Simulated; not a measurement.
# TbGe2Co2, PBE +U: a self-consistent calculation at fixed positions

Program: an electronic-structure code (development build), plane waves with its own PAW datasets. The cell matches entry 1006160 of the Crystallography Open Database, at 1.034 times its volume per atom.

## Input

Lengths are in Å, energies in eV and positions fractional. Keys for the starting density, mixing and convergence are left out.

```yaml
crystal:
  lattice:
    - [-2.01215304, 2.01215304, 5.10699512]
    - [2.01215304, -2.01215304, 5.10699512]
    - [2.01215304, 2.01215304, -5.10699512]
  atoms:
    - { symbol: Tb, position: [0.0, 0.0, 0.0], spin: 6.0 }
    - { symbol: Ge, position: [0.3725, 0.3725, 0.0] }
    - { symbol: Ge, position: [0.6275, 0.6275, 0.0] }
    - { symbol: Co, position: [0.75, 0.25, 0.5], spin: -3.0 }
    - { symbol: Co, position: [0.25, 0.75, 0.5], spin: 3.0 }
kpoints:
  mp_grid: { grid: [5, 5, 6], shift: [0.5, 0.5, 0.0] }
magnetization:
  spin_polarized: true
scf:
  occupations: { method: fermi_dirac }
hamiltonian:
  pseudopotentials: { kind: paw }
  xc: pbe
  hubbard:
    projectors: all-electron-ortho-atomic
    sites:
      - { species: Co, l: d, u_eff: 2.62 }
      - { species: Tb, l: f, u_eff: 4.17 }
basis:
  ecutwfc: 420
```

## Result

- Free energy: -28784.9031 eV per cell, -5756.9806 eV per atom (its zero depends on the PAW datasets)
- Energy extrapolated to zero smearing: -28784.8735 eV per cell
- Valence electrons: 81
- k-points at the start of the run: 76 (the crystal's symmetry wasn't imposed)
- Spin: collinear
- Total spin moment of the cell: about 6.0 μB

Electrons near each atom are the smooth valence density's integral over a sphere (radii in Å: Tb 1.40, Ge 1.40, Co 1.39). The spheres may overlap, only waves up to 11 Å⁻¹ are summed, and the values aren't ionic charges. The spin moments are the program's own, from other spheres that don't overlap.

| Atom | Electrons | Spin moment, μB |
|---|---|---|
| Tb 1 | 16.69 | 6.07 |
| Ge 2 | 13.32 | -0.01 |
| Ge 3 | 13.32 | -0.01 |
| Co 4 | 16.78 | -1.43 |
| Co 5 | 16.79 | 1.35 |

Long-wave Fourier components of the smooth valence density, as its integral over the cell times exp(-iG·r), in electrons:

| h k l | d, Å | Re | Im |
|---|---|---|---|
| 1 1 -1 | 5.107 | -15.7 | 0.00 |
| 0 1 0 | 3.744 | -1.73 | 0.01 |
| 0 1 -1 | 3.744 | -1.73 | -0.01 |
| 1 0 0 | 3.744 | -1.73 | -0.01 |
| 1 0 -1 | 3.744 | -1.73 | 0.01 |
| 0 0 1 | 2.846 | 5.14 | 0.00 |
| 1 -1 0 | 2.846 | 5.14 | 0.00 |
| 1 2 -2 | 2.599 | 23.2 | 0.00 |
| 1 2 -1 | 2.599 | 23.2 | 0.00 |
| 2 1 -2 | 2.599 | 23.2 | 0.00 |
| 2 1 -1 | 2.599 | 23.2 | 0.00 |
| 2 2 -2 | 2.554 | 15.3 | 0.00 |
| 0 2 -1 | 2.486 | 31.7 | 0.00 |
| 1 1 0 | 2.486 | 31.7 | 0.00 |

This state isn't known to be the ground state. An open f shell has many self-consistent states, and a run often ends in a higher one.
